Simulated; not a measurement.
# Fe8Tm2B2, r2SCAN +U: a self-consistent calculation at fixed positions

Program: an electronic-structure code (development build), plane waves with its own PAW datasets. The cell is a known structure type with other elements put in, at an estimated volume. It was generated, and needn't be a real material.

## Input

Lengths are in Å, energies in eV and positions fractional. Keys for the starting density, mixing and convergence are left out.

```yaml
crystal:
  lattice:
    - [5.108649, 0.0, 0.0]
    - [-2.554324, 4.424224, 0.0]
    - [0.0, 0.0, 7.124299]
  atoms:
    - { symbol: Fe, position: [0.3333, 0.6667, 0.0] }
    - { symbol: Fe, position: [0.6666, 0.3333, 0.0] }
    - { symbol: Tm, position: [0.0, 0.0, 0.0] }
    - { symbol: Fe, position: [0.5, 0.0, 0.287] }
    - { symbol: Fe, position: [0.5, 0.5, 0.287] }
    - { symbol: Fe, position: [0.0, 0.5, 0.287] }
    - { symbol: Fe, position: [0.0, 0.5, 0.713] }
    - { symbol: Fe, position: [0.5, 0.5, 0.713] }
    - { symbol: Fe, position: [0.5, 0.0, 0.713] }
    - { symbol: B, position: [0.3333, 0.6667, 0.5] }
    - { symbol: B, position: [0.6666, 0.3333, 0.5] }
    - { symbol: Tm, position: [0.0, 0.0, 0.5] }
kpoints:
  mp_grid: { grid: [4, 4, 3], shift: [0.0, 0.0, 0.5] }
magnetization:
  spin_polarized: false
scf:
  occupations: { method: fermi_dirac }
hamiltonian:
  pseudopotentials: { kind: paw }
  xc: r2scan
  hubbard:
    projectors: all-electron-ortho-atomic
    sites:
      - { species: Fe, l: d, u_eff: 1.24 }
      - { species: Tm, l: f, u_eff: 4.24 }
basis:
  ecutwfc: 500
```

## Result

- Free energy: -62025.1667 eV per cell, -5168.7639 eV per atom (its zero depends on the PAW datasets)
- Energy extrapolated to zero smearing: -62024.7311 eV per cell
- Valence electrons: 180
- k-points at the start of the run: 26 (the crystal's symmetry wasn't imposed)
- Spin: not polarised

Electrons near each atom are the smooth valence density's integral over a sphere (radii in Å: Fe 1.40, Tm 1.40, B 1.15). The spheres may overlap, only waves up to 11 Å⁻¹ are summed, and the values aren't ionic charges.

| Atom | Electrons |
|---|---|
| Fe 1 | 15.74 |
| Fe 2 | 15.74 |
| Tm 3 | 20.80 |
| Fe 4 | 16.05 |
| Fe 5 | 16.05 |
| Fe 6 | 16.05 |
| Fe 7 | 16.05 |
| Fe 8 | 16.05 |
| Fe 9 | 16.05 |
| B 10 | 3.02 |
| B 11 | 3.02 |
| Tm 12 | 20.86 |

Eigenvalues of the Hubbard occupation matrices (for one spin):

- Fe 1 3d: 0.62 0.65 0.70 0.71 0.76
- Fe 2 3d: 0.62 0.65 0.70 0.71 0.76
- Tm 3 4f: 0.21 1.00 1.00 1.00 1.00 1.00 1.00
- Fe 4 3d: 0.55 0.66 0.73 0.73 0.78
- Fe 5 3d: 0.55 0.66 0.72 0.73 0.78
- Fe 6 3d: 0.56 0.66 0.73 0.73 0.78
- Fe 7 3d: 0.56 0.66 0.73 0.73 0.78
- Fe 8 3d: 0.55 0.66 0.72 0.73 0.78
- Fe 9 3d: 0.55 0.66 0.73 0.73 0.78
- Tm 12 4f: 0.18 1.00 1.00 1.00 1.00 1.00 1.00

Long-wave Fourier components of the smooth valence density, as its integral over the cell times exp(-iG·r), in electrons:

| h k l | d, Å | Re | Im |
|---|---|---|---|
| 0 0 1 | 7.124 | 3.99 | 0.00 |
| 0 1 0 | 4.424 | -5.24 | 0.00 |
| 1 0 0 | 4.424 | -5.26 | 0.00 |
| 1 -1 0 | 4.424 | -5.26 | 0.00 |
| 0 1 1 | 3.759 | -5.07 | 0.00 |
| 0 1 -1 | 3.759 | -5.07 | 0.00 |
| 1 0 1 | 3.759 | -5.09 | 0.00 |
| 1 0 -1 | 3.759 | -5.09 | 0.00 |
| 1 -1 1 | 3.759 | -5.09 | 0.00 |
| 1 -1 -1 | 3.759 | -5.09 | 0.00 |
| 0 0 2 | 3.562 | -4.34 | 0.00 |
| 0 1 2 | 2.775 | 37.3 | 0.00 |
| 0 1 -2 | 2.775 | 37.3 | 0.00 |
| 1 0 2 | 2.775 | 37.3 | 0.00 |

This state isn't known to be the ground state.
